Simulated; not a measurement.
# ScBi2Cl2, PBE: a self-consistent calculation at fixed positions

Program: an electronic-structure code (development build), plane waves with its own PAW datasets. The cell is a known structure type with other elements put in, then strained and with its atoms displaced. It was generated, and needn't be a real material.

## Input

Lengths are in Å, energies in eV and positions fractional. Keys for the starting density, mixing and convergence are left out.

```yaml
crystal:
  lattice:
    - [4.886735, 0.020146, -0.014642]
    - [-2.42592, 4.223471, -0.018319]
    - [-0.024047, -0.048623, 7.733388]
  atoms:
    - { symbol: Sc, position: [0.023513, 0.038478, 0.00981] }
    - { symbol: Bi, position: [0.712686, 0.315484, 0.269218] }
    - { symbol: Bi, position: [0.333391, 0.645112, 0.750959] }
    - { symbol: Cl, position: [0.679951, 0.409321, 0.640022] }
    - { symbol: Cl, position: [0.315653, 0.657531, 0.369812] }
kpoints:
  mp_grid: { grid: [4, 4, 3], shift: [0.5, 0.0, 0.5] }
magnetization:
  spin_polarized: false
scf:
  occupations: { method: fermi_dirac }
  lower_state_search: "off"
hamiltonian:
  pseudopotentials: { kind: paw }
  xc: pbe
basis:
  ecutwfc: 420
```

## Result

- Free energy: -29087.5447 eV per cell, -5817.5089 eV per atom (its zero depends on the PAW datasets)
- Energy extrapolated to zero smearing: -29087.4613 eV per cell
- Valence electrons: 55
- k-points at the start of the run: 24
- Spin: not polarised

Electrons near each atom are the smooth valence density's integral over a sphere (radii in Å: Sc 1.40, Bi 1.40, Cl 1.28). The spheres may overlap, only waves up to 11 Å⁻¹ are summed, and the values aren't ionic charges.

| Atom | Electrons |
|---|---|
| Sc 1 | 9.24 |
| Bi 2 | 12.72 |
| Bi 3 | 12.73 |
| Cl 4 | 6.20 |
| Cl 5 | 6.18 |

Long-wave Fourier components of the smooth valence density, as its integral over the cell times exp(-iG·r), in electrons:

| h k l | d, Å | Re | Im |
|---|---|---|---|
| 0 0 1 | 7.733 | -0.06 | -0.24 |
| 1 0 0 | 4.247 | -4.06 | -0.03 |
| 0 1 0 | 4.233 | -9.91 | -1.85 |
| 1 -1 0 | 4.217 | -7.87 | 3.54 |
| 0 0 2 | 3.866 | -13.1 | 1.62 |
| 1 0 -1 | 3.741 | -1.62 | 1.23 |
| 0 1 -1 | 3.733 | 23.3 | 1.83 |
| 1 0 1 | 3.705 | 21.2 | -5.15 |
| 1 -1 1 | 3.704 | 1.75 | 6.64 |
| 1 -1 -1 | 3.701 | 18.4 | -2.96 |
| 0 1 1 | 3.694 | -0.26 | -5.31 |
| 1 0 -2 | 2.876 | 7.49 | -0.69 |
| 0 1 -2 | 2.873 | 16.9 | 0.16 |
| 1 -1 2 | 2.851 | 9.87 | -5.14 |

This state isn't known to be the ground state.
